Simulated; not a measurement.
# LiBa2OsC6, PBE with spin-orbit coupling: a self-consistent calculation at fixed positions

Program: an electronic-structure code (development build), plane waves with its own PAW datasets. The cell is a known structure type with other elements put in, then strained and with its atoms displaced. It was generated, and needn't be a real material.

## Input

Lengths are in Å, energies in eV and positions fractional. Keys for the starting density, mixing and convergence are left out.

```yaml
crystal:
  lattice:
    - [0.03529, 4.061826, 3.920789]
    - [4.009678, 0.032608, 3.923472]
    - [4.02479, 4.079621, 0.017496]
  atoms:
    - { symbol: Li, position: [0.496391, 0.51187, 0.497041] }
    - { symbol: Ba, position: [0.25384, 0.243506, 0.254565] }
    - { symbol: Ba, position: [0.748183, 0.750335, 0.73985] }
    - { symbol: Os, position: [0.999902, 0.006714, 0.996454] }
    - { symbol: C, position: [0.774912, 0.233517, 0.226477] }
    - { symbol: C, position: [0.240882, 0.774426, 0.227562] }
    - { symbol: C, position: [0.233922, 0.768855, 0.764925] }
    - { symbol: C, position: [0.765308, 0.240631, 0.760853] }
    - { symbol: C, position: [0.226505, 0.231623, 0.778232] }
    - { symbol: C, position: [0.779432, 0.760194, 0.228493] }
kpoints:
  mp_grid: { grid: [4, 4, 4], shift: [0.5, 0.0, 0.5] }
magnetization:
  noncollinear: true
  spin_orbit: true
scf:
  occupations: { method: cold, width: 0.0675 }
hamiltonian:
  pseudopotentials: { kind: paw_fr }
  xc: pbe
basis:
  ecutwfc: 420
```

## Result

- Free energy: -25013.5833 eV per cell, -2501.3583 eV per atom (its zero depends on the PAW datasets)
- Energy extrapolated to zero smearing: -25013.5825 eV per cell
- Valence electrons: 63
- k-points at the start of the run: 32
- Spin: spinor wavefunctions, with every site's spin moment under 0.01 μB

Electrons near each atom are the smooth valence density's integral over a sphere (radii in Å: Li 1.40, Ba 1.40, Os 1.40, C 1.06). The spheres may overlap, only waves up to 11 Å⁻¹ are summed, and the values aren't ionic charges.

| Atom | Electrons |
|---|---|
| Li 1 | 3.65 |
| Ba 2 | 7.56 |
| Ba 3 | 7.56 |
| Os 4 | 16.94 |
| C 5 | 3.75 |
| C 6 | 3.63 |
| C 7 | 3.68 |
| C 8 | 3.64 |
| C 9 | 3.86 |
| C 10 | 3.75 |

Long-wave Fourier components of the smooth valence density, as its integral over the cell times exp(-iG·r), in electrons:

| h k l | d, Å | Re | Im |
|---|---|---|---|
| 1 1 1 | 4.637 | 12.1 | -0.16 |
| 0 0 1 | 4.610 | 11.6 | 0.24 |
| 0 1 0 | 4.588 | 11.9 | -0.35 |
| 1 0 0 | 4.584 | 11.9 | -0.09 |
| 1 0 1 | 4.054 | 8.99 | -0.11 |
| 0 1 1 | 3.999 | 9.01 | -0.90 |
| 1 1 0 | 3.913 | 9.02 | -1.36 |
| 1 1 2 | 2.865 | 12.5 | 0.03 |
| 1 -1 0 | 2.829 | 12.3 | 0.17 |
| 2 1 1 | 2.821 | 12.2 | 0.16 |
| 0 1 -1 | 2.811 | 12.2 | -0.70 |
| 1 2 1 | 2.804 | 12.0 | -0.74 |
| 1 0 -1 | 2.790 | 12.1 | -0.34 |
| 2 1 2 | 2.446 | 4.73 | -0.05 |

This state isn't known to be the ground state.
